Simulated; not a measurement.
# Pd5ZnSeS, PBE +U with spin-orbit coupling: a self-consistent calculation at fixed positions

Program: an electronic-structure code (development build), plane waves with its own PAW datasets. The cell is a crystal's, with a point defect. It was generated, and needn't be a real material.

## Input

Lengths are in Å, energies in eV and positions fractional. Keys for the starting density, mixing and convergence are left out.

```yaml
crystal:
  lattice:
    - [4.261564, 0.014105, 0.034923]
    - [0.014105, 4.278175, -0.012119]
    - [0.061336, -0.021284, 7.388075]
  atoms:
    - { symbol: Pd, position: [0.486221, 0.972233, 0.716305], spin: 1, spin_axis: [0.0083, -0.00288, 0.99996] }
    - { symbol: Pd, position: [0.961867, 0.565784, 0.681253], spin: 1, spin_axis: [0.0083, -0.00288, 0.99996] }
    - { symbol: Pd, position: [0.538222, 0.977711, 0.269751], spin: 1, spin_axis: [0.0083, -0.00288, 0.99996] }
    - { symbol: Pd, position: [0.954237, 0.481656, 0.287871], spin: 1, spin_axis: [0.0083, -0.00288, 0.99996] }
    - { symbol: Pd, position: [0.004877, 0.968638, 0.001394], spin: 1, spin_axis: [0.0083, -0.00288, 0.99996] }
    - { symbol: Zn, position: [0.482549, 0.504553, 0.042207] }
    - { symbol: Se, position: [0.885415, 0.91461, 0.506926] }
    - { symbol: S, position: [0.663467, 0.568452, 0.477199] }
kpoints:
  mp_grid: { grid: [4, 4, 3], shift: [0.0, 0.0, 0.5] }
magnetization:
  noncollinear: true
  spin_orbit: true
scf:
  occupations: { method: methfessel_paxton, width: 0.0126 }
hamiltonian:
  pseudopotentials: { kind: paw_fr }
  xc: pbe
  hubbard:
    projectors: all-electron-ortho-atomic
    sites: [{ species: Pd, l: d, u: 4.09, j: 0.57 }]
basis:
  ecutwfc: 420
```

## Result

- Free energy: -44551.7705 eV per cell, -5568.9713 eV per atom (its zero depends on the PAW datasets)
- Energy extrapolated to zero smearing: -44551.7706 eV per cell
- Valence electrons: 124
- k-points at the start of the run: 48
- Spin: spinor wavefunctions, with every site's spin moment under 0.01 μB

Electrons near each atom are the smooth valence density's integral over a sphere (radii in Å: Pd 1.40, Zn 1.40, Se 1.40, S 1.32). The spheres may overlap, only waves up to 11 Å⁻¹ are summed, and the values aren't ionic charges.

| Atom | Electrons |
|---|---|
| Pd 1 | 17.40 |
| Pd 2 | 18.17 |
| Pd 3 | 17.49 |
| Pd 4 | 17.93 |
| Pd 5 | 17.14 |
| Zn 6 | 10.99 |
| Se 7 | 16.96 |
| S 8 | 7.63 |

Eigenvalues of the Hubbard occupation matrices (spin and orbital together):

- Pd 1 4d: 0.90 0.91 0.96 0.96 0.97 0.97 0.98 0.98 0.98 0.98
- Pd 2 4d: 0.84 0.84 0.95 0.95 0.97 0.97 0.98 0.98 0.98 0.98
- Pd 3 4d: 0.91 0.91 0.95 0.95 0.97 0.97 0.98 0.98 0.98 0.98
- Pd 4 4d: 0.84 0.84 0.96 0.96 0.97 0.97 0.98 0.98 0.99 0.99
- Pd 5 4d: 0.96 0.96 0.97 0.97 0.97 0.97 0.98 0.98 0.99 0.99

Long-wave Fourier components of the smooth valence density, as its integral over the cell times exp(-iG·r), in electrons:

| h k l | d, Å | Re | Im |
|---|---|---|---|
| 0 0 1 | 7.387 | -8.86 | -4.46 |
| 0 1 0 | 4.278 | 12.9 | 20.0 |
| 1 0 0 | 4.261 | 11.7 | 20.0 |
| 1 0 1 | 3.718 | -1.94 | -12.6 |
| 0 1 -1 | 3.711 | 7.64 | -12.1 |
| 0 0 2 | 3.694 | -9.00 | -11.3 |
| 0 1 1 | 3.693 | -5.99 | -2.58 |
| 1 0 -1 | 3.665 | -11.8 | -16.7 |
| 1 1 0 | 3.029 | -21.8 | 5.94 |
| 1 -1 0 | 3.009 | -10.8 | -4.76 |
| 1 0 2 | 2.814 | 14.1 | 2.76 |
| 1 1 1 | 2.810 | 23.2 | -6.13 |
| 0 1 -2 | 2.804 | 1.68 | 0.12 |
| 1 -1 1 | 2.802 | 23.6 | 0.53 |

This state isn't known to be the ground state.
